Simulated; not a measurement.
# Sr2CuNOBr2, revPBE with spin-orbit coupling: a self-consistent calculation at fixed positions

Program: an electronic-structure code (development build), plane waves with its own PAW datasets. The cell is a crystal's, with a point defect. It was generated, and needn't be a real material.

## Input

Lengths are in Å, energies in eV and positions fractional. Keys for the starting density, mixing and convergence are left out.

```yaml
crystal:
  lattice:
    - [-0.019557, 4.10546, -0.034109]
    - [4.136966, -0.019557, -0.022262]
    - [2.106498, 2.116178, -9.011181]
  atoms:
    - { symbol: Sr, position: [0.39672, 0.396993, 0.20407] }
    - { symbol: Sr, position: [0.577909, 0.638102, 0.79805] }
    - { symbol: Cu, position: [0.010806, 0.985759, 0.004313], spin: 1, spin_axis: [0.41873, -0.90713, -0.04234] }
    - { symbol: "N", position: [0.507109, 0.009333, 0.991617] }
    - { symbol: O, position: [0.975963, 0.46453, 0.004854] }
    - { symbol: Br, position: [0.158822, 0.164996, 0.695651] }
    - { symbol: Br, position: [0.86944, 0.83953, 0.291256] }
kpoints:
  mp_grid: { grid: [5, 5, 2], shift: [0.5, 0.0, 0.0] }
magnetization:
  noncollinear: true
  spin_orbit: true
scf:
  occupations: { method: fermi_dirac, width: 0.0958 }
hamiltonian:
  pseudopotentials: { kind: paw_fr }
  xc: revpbe
basis:
  ecutwfc: 420
```

## Result

- Free energy: -20263.6734 eV per cell, -2894.8105 eV per atom (its zero depends on the PAW datasets)
- Energy extrapolated to zero smearing: -20263.6286 eV per cell
- Valence electrons: 64
- k-points at the start of the run: 50
- Spin: spinor wavefunctions
- Total spin moment of the cell: about (0.4, -0.9, 0.0) μB

Electrons near each atom are the smooth valence density's integral over a sphere (radii in Å: Sr 1.40, Cu 1.40, N 1.02, O 0.95, Br 1.40). The spheres may overlap, only waves up to 11 Å⁻¹ are summed, and the values aren't ionic charges. The spin moments are the program's own, under a smooth weight round each atom that overlaps its neighbours', so an atom can show some of a neighbour's spin and they needn't add up to the total.

| Atom | Electrons | Spin moment (x, y, z), μB |
|---|---|---|
| Sr 1 | 8.05 | 0.00, -0.01, 0.00 |
| Sr 2 | 8.07 | 0.01, -0.01, 0.00 |
| Cu 3 | 18.78 | 0.09, -0.18, -0.01 |
| N 4 | 4.63 | 0.23, -0.49, -0.02 |
| O 5 | 5.57 | 0.05, -0.12, -0.01 |
| Br 6 | 6.20 | 0.00, 0.00, 0.00 |
| Br 7 | 6.24 | 0.00, 0.00, 0.00 |

Long-wave Fourier components of the smooth valence density, as its integral over the cell times exp(-iG·r), in electrons:

| h k l | d, Å | Re | Im |
|---|---|---|---|
| 0 0 1 | 8.982 | 30.5 | -0.59 |
| 0 0 2 | 4.491 | 7.35 | -1.28 |
| 0 1 1 | 4.041 | 10.2 | 1.42 |
| 0 1 0 | 4.022 | 10.7 | 0.97 |
| 1 0 1 | 4.016 | 12.6 | -1.87 |
| 1 0 0 | 3.987 | 12.0 | -1.43 |
| 0 1 2 | 3.421 | 9.93 | -0.80 |
| 1 0 2 | 3.412 | 13.5 | -1.32 |
| 0 1 -1 | 3.386 | 11.9 | 0.01 |
| 1 0 -1 | 3.360 | 12.4 | 1.74 |
| 0 0 3 | 2.994 | 19.4 | -0.35 |
| 1 -1 0 | 2.928 | 20.5 | -0.74 |
| 1 1 1 | 2.900 | 21.0 | -2.06 |
| 1 -1 1 | 2.787 | 5.16 | -2.13 |

This state isn't known to be the ground state.
